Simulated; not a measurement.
# Co2Lu, PBEsol: a self-consistent calculation at fixed positions

Program: an electronic-structure code (development build), plane waves with its own PAW datasets. The cell is a known structure type with other elements put in, at an estimated volume. It was generated, and needn't be a real material.

## Input

Lengths are in Å, energies in eV and positions fractional. Keys for the starting density, mixing and convergence are left out.

```yaml
crystal:
  lattice:
    - [3.516287, 0.0, 0.0]
    - [-1.758144, 3.045195, 0.0]
    - [0.0, 0.0, 4.016926]
  atoms:
    - { symbol: Co, position: [0.3333, 0.6667, 0.5] }
    - { symbol: Co, position: [0.6666, 0.3333, 0.5] }
    - { symbol: Lu, position: [0.0, 0.0, 0.0] }
kpoints:
  mp_grid: { grid: [6, 6, 5], shift: [0.0, 0.0, 0.5] }
magnetization:
  spin_polarized: false
scf:
  occupations: { method: fermi_dirac }
  lower_state_search: "off"
hamiltonian:
  pseudopotentials: { kind: paw }
  xc: pbesol
basis:
  ecutwfc: 420
```

## Result

- Free energy: -24797.4134 eV per cell, -8265.8045 eV per atom (its zero depends on the PAW datasets)
- Energy extrapolated to zero smearing: -24797.3297 eV per cell
- Valence electrons: 59
- k-points at the start of the run: 39
- Spin: not polarised

Electrons near each atom are the smooth valence density's integral over a sphere (radii in Å: Co 1.39, Lu 1.40). The spheres may overlap, only waves up to 11 Å⁻¹ are summed, and the values aren't ionic charges.

| Atom | Electrons |
|---|---|
| Co 1 | 17.80 |
| Co 2 | 17.80 |
| Lu 3 | 22.91 |

Long-wave Fourier components of the smooth valence density, as the integral over the cell of the density times exp(-iG·r), in electrons:

| h k l | d, Å | Re | Im |
|---|---|---|---|
| 0 0 1 | 4.017 | -8.68 | 0.00 |
| 0 1 0 | 3.045 | 4.67 | 0.00 |
| 1 0 0 | 3.045 | 4.66 | 0.00 |
| 1 -1 0 | 3.045 | 4.66 | 0.00 |
| 0 1 1 | 2.427 | 26.0 | 0.00 |
| 0 1 -1 | 2.427 | 26.0 | 0.00 |
| 1 0 1 | 2.427 | 26.0 | 0.00 |
| 1 0 -1 | 2.427 | 26.0 | 0.00 |
| 1 -1 1 | 2.427 | 26.0 | 0.00 |
| 1 -1 -1 | 2.427 | 26.0 | 0.00 |
| 0 0 2 | 2.009 | 31.6 | 0.00 |
| 1 -2 0 | 1.758 | 27.7 | 0.01 |
| 1 1 0 | 1.758 | 27.7 | 0.01 |
| 2 -1 0 | 1.758 | 27.7 | 0.01 |

This state isn't known to be the ground state. Spin polarisation was switched off, and a magnetic state may lie much lower.
